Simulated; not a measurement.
# Ba2Au4S4, r2SCAN: a self-consistent calculation at fixed positions

Program: an electronic-structure code (development build), plane waves with its own PAW datasets. The cell is strained, with displaced atoms. It was generated, and needn't be a real material.

## Input

Lengths are in Å, energies in eV and positions fractional. Keys for the starting density, mixing and convergence are left out.

```yaml
crystal:
  lattice:
    - [-0.057764, 6.134862, 0.057369]
    - [6.429285, -0.057764, 0.038719]
    - [3.147018, 2.981145, -6.294822]
  atoms:
    - { symbol: Ba, position: [0.381349, 0.602688, 0.74367] }
    - { symbol: Ba, position: [0.626781, 0.349188, 0.259719] }
    - { symbol: Au, position: [0.999575, 0.487806, 0.505543] }
    - { symbol: Au, position: [0.516653, 0.997888, 0.990406] }
    - { symbol: Au, position: [0.000909, 0.001812, 0.490603] }
    - { symbol: Au, position: [0.991955, 0.985519, 0.007766] }
    - { symbol: S, position: [0.137893, 0.352062, 0.24116] }
    - { symbol: S, position: [0.391698, 0.121159, 0.739652] }
    - { symbol: S, position: [0.864092, 0.630569, 0.761057] }
    - { symbol: S, position: [0.634797, 0.864433, 0.262577] }
kpoints:
  mp_grid: { grid: [3, 3, 3], shift: [0.5, 0.5, 0.0] }
magnetization:
  spin_polarized: false
scf:
  occupations: { method: fermi_dirac, width: 0.0246 }
  lower_state_search: "off"
hamiltonian:
  pseudopotentials: { kind: paw }
  xc: r2scan
basis:
  ecutwfc: 500
```

## Result

- Free energy: -68216.4471 eV per cell, -6821.6447 eV per atom (its zero depends on the PAW datasets)
- Energy extrapolated to zero smearing: -68216.4471 eV per cell
- Valence electrons: 120
- k-points at the start of the run: 14
- Spin: not polarised

Electrons near each atom are the smooth valence density's integral over a sphere (radii in Å: Ba 1.40, Au 1.40, S 1.32). The spheres may overlap, only waves up to 11 Å⁻¹ are summed, and the values aren't ionic charges.

| Atom | Electrons |
|---|---|
| Ba 1 | 7.37 |
| Ba 2 | 7.37 |
| Au 3 | 17.88 |
| Au 4 | 18.07 |
| Au 5 | 18.10 |
| Au 6 | 18.05 |
| S 7 | 5.67 |
| S 8 | 5.63 |
| S 9 | 5.54 |
| S 10 | 5.70 |

Long-wave Fourier components of the smooth valence density, as its integral over the cell times exp(-iG·r), in electrons:

| h k l | d, Å | Re | Im |
|---|---|---|---|
| 0 0 1 | 6.342 | -0.88 | -0.21 |
| 0 1 0 | 5.763 | 23.7 | -1.27 |
| 0 1 1 | 5.705 | 22.1 | 0.34 |
| 1 0 0 | 5.562 | 22.2 | 3.27 |
| 1 0 1 | 5.482 | -22.3 | -0.51 |
| 1 -1 0 | 4.479 | 1.52 | 2.27 |
| 1 1 1 | 4.397 | -0.72 | 1.81 |
| 1 -1 -1 | 3.667 | -4.26 | 2.37 |
| 1 1 0 | 3.651 | -4.69 | 2.94 |
| 1 -1 1 | 3.650 | 4.56 | -2.46 |
| 1 1 2 | 3.577 | 4.35 | 0.36 |
| 0 1 -1 | 3.553 | 32.6 | 4.78 |
| 0 1 2 | 3.512 | 31.2 | 3.84 |
| 1 0 -1 | 3.511 | -30.9 | 4.27 |

This state isn't known to be the ground state.
